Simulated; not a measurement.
# SmBi, r2SCAN: a self-consistent calculation at fixed positions

Program: an electronic-structure code (development build), plane waves with its own PAW datasets. The cell is strained, with displaced atoms. It was generated, and needn't be a real material.

## Input

Lengths are in Å, energies in eV and positions fractional. Keys for the starting density, mixing and convergence are left out.

```yaml
crystal:
  lattice:
    - [0.096495, 3.281337, 3.210923]
    - [2.979347, 0.198643, 3.108775]
    - [3.083509, 3.283351, 0.09448]
  atoms:
    - { symbol: Sm, position: [0.983793, 0.001398, 0.002104] }
    - { symbol: Bi, position: [0.522679, 0.523895, 0.473834] }
kpoints:
  mp_grid: { grid: [5, 5, 5], shift: [0.0, 0.0, 0.0] }
magnetization:
  spin_polarized: false
scf:
  occupations: { method: tetrahedron }
hamiltonian:
  pseudopotentials: { kind: paw }
  xc: r2scan
basis:
  ecutwfc: 500
```

## Result

- Free energy: -20665.8352 eV per cell, -10332.9176 eV per atom (its zero depends on the PAW datasets)
- Valence electrons: 31
- k-points at the start of the run: 63
- Spin: not polarised

Electrons near each atom are the smooth valence density's integral over a sphere (radii in Å: Sm 1.40, Bi 1.40). The spheres may overlap, only waves up to 11 Å⁻¹ are summed, and the values aren't ionic charges.

| Atom | Electrons |
|---|---|
| Sm 1 | 13.76 |
| Bi 2 | 13.18 |

Long-wave Fourier components of the smooth valence density, as the integral over the cell of the density times exp(-iG·r), in electrons:

| h k l | d, Å | Re | Im |
|---|---|---|---|
| 1 1 1 | 3.712 | 0.64 | 2.08 |
| 0 0 1 | 3.573 | 0.76 | -1.68 |
| 1 0 0 | 3.561 | 0.67 | 2.37 |
| 0 1 0 | 3.414 | 0.72 | 1.28 |
| 1 0 1 | 3.173 | 17.5 | 0.99 |
| 1 1 0 | 3.108 | 16.8 | -1.56 |
| 0 1 1 | 2.978 | 16.4 | -0.07 |
| 2 1 1 | 2.293 | 11.5 | -0.30 |
| 1 1 2 | 2.246 | 11.4 | 0.60 |
| 1 0 -1 | 2.156 | 10.4 | -0.80 |
| 0 1 -1 | 2.154 | 10.5 | -1.50 |
| 1 2 1 | 2.145 | 10.4 | -0.93 |
| 1 -1 0 | 2.104 | 10.3 | 0.65 |
| 2 1 2 | 1.969 | 0.83 | 1.29 |

This state isn't known to be the ground state. Spin polarisation was switched off, and a magnetic state may lie much lower.
